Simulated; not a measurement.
# Mn2Ge2O6, r2SCAN: a self-consistent calculation at fixed positions

Program: an electronic-structure code (development build), plane waves with its own PAW datasets. The cell matches entry 2000246 of the Crystallography Open Database, at 1.008 times its volume per atom.

## Input

Lengths are in Å, energies in eV and positions fractional. Keys for the starting density, mixing and convergence are left out.

```yaml
crystal:
  lattice:
    - [5.027723, 0.0, 0.0]
    - [-2.513862, 4.354142, 0.0]
    - [-2.513862, 1.451381, 4.786975]
  atoms:
    - { symbol: Mn, position: [0.36388, 0.63612, 0.09164] }
    - { symbol: Mn, position: [0.63612, 0.36388, 0.90836] }
    - { symbol: Ge, position: [0.15687, 0.84313, 0.47061] }
    - { symbol: Ge, position: [0.84313, 0.15687, 0.52939] }
    - { symbol: O, position: [0.5599, 0.796, 0.7221] }
    - { symbol: O, position: [0.204, 0.0418, 0.7221] }
    - { symbol: O, position: [0.9582, 0.4401, 0.7221] }
    - { symbol: O, position: [0.4401, 0.204, 0.2779] }
    - { symbol: O, position: [0.796, 0.9582, 0.2779] }
    - { symbol: O, position: [0.0418, 0.5599, 0.2779] }
kpoints:
  mp_grid: { grid: [4, 4, 4], shift: [0.0, 0.0, 0.0] }
magnetization:
  spin_polarized: false
scf:
  occupations: { method: methfessel_paxton, width: 0.0142 }
  lower_state_search: "off"
hamiltonian:
  pseudopotentials: { kind: paw }
  xc: r2scan
basis:
  ecutwfc: 500
```

## Result

- Free energy: -19821.4348 eV per cell, -1982.1435 eV per atom (its zero depends on the PAW datasets)
- Energy extrapolated to zero smearing: -19821.4347 eV per cell
- Valence electrons: 94
- k-points at the start of the run: 14
- Spin: not polarised

Electrons near each atom are the smooth valence density's integral over a sphere (radii in Å: Mn 1.40, Ge 1.40, O 0.95). The spheres may overlap, only waves up to 11 Å⁻¹ are summed, and the values aren't ionic charges.

| Atom | Electrons |
|---|---|
| Mn 1 | 14.20 |
| Mn 2 | 14.20 |
| Ge 3 | 14.35 |
| Ge 4 | 14.35 |
| O 5 | 5.77 |
| O 6 | 5.77 |
| O 7 | 5.77 |
| O 8 | 5.77 |
| O 9 | 5.77 |
| O 10 | 5.77 |

Long-wave Fourier components of the smooth valence density, as its integral over the cell times exp(-iG·r), in electrons:

| h k l | d, Å | Re | Im |
|---|---|---|---|
| 0 0 1 | 4.787 | -7.16 | 0.00 |
| 1 0 0 | 4.167 | -0.36 | 0.00 |
| 1 -1 -1 | 4.167 | -0.36 | 0.00 |
| 0 1 0 | 4.167 | -0.36 | 0.00 |
| 1 0 -1 | 3.723 | -15.2 | 0.00 |
| 1 -1 0 | 3.723 | -15.2 | 0.00 |
| 0 1 1 | 3.723 | -15.2 | 0.00 |
| 0 1 -1 | 2.770 | -29.3 | 0.00 |
| 1 0 1 | 2.770 | -29.3 | 0.00 |
| 1 -1 -2 | 2.770 | -29.3 | 0.00 |
| 1 1 0 | 2.514 | 24.6 | 0.00 |
| 1 -2 -1 | 2.514 | 24.6 | 0.00 |
| 2 -1 -1 | 2.514 | 24.6 | 0.00 |
| 1 0 -2 | 2.397 | 9.73 | 0.00 |

This state isn't known to be the ground state.
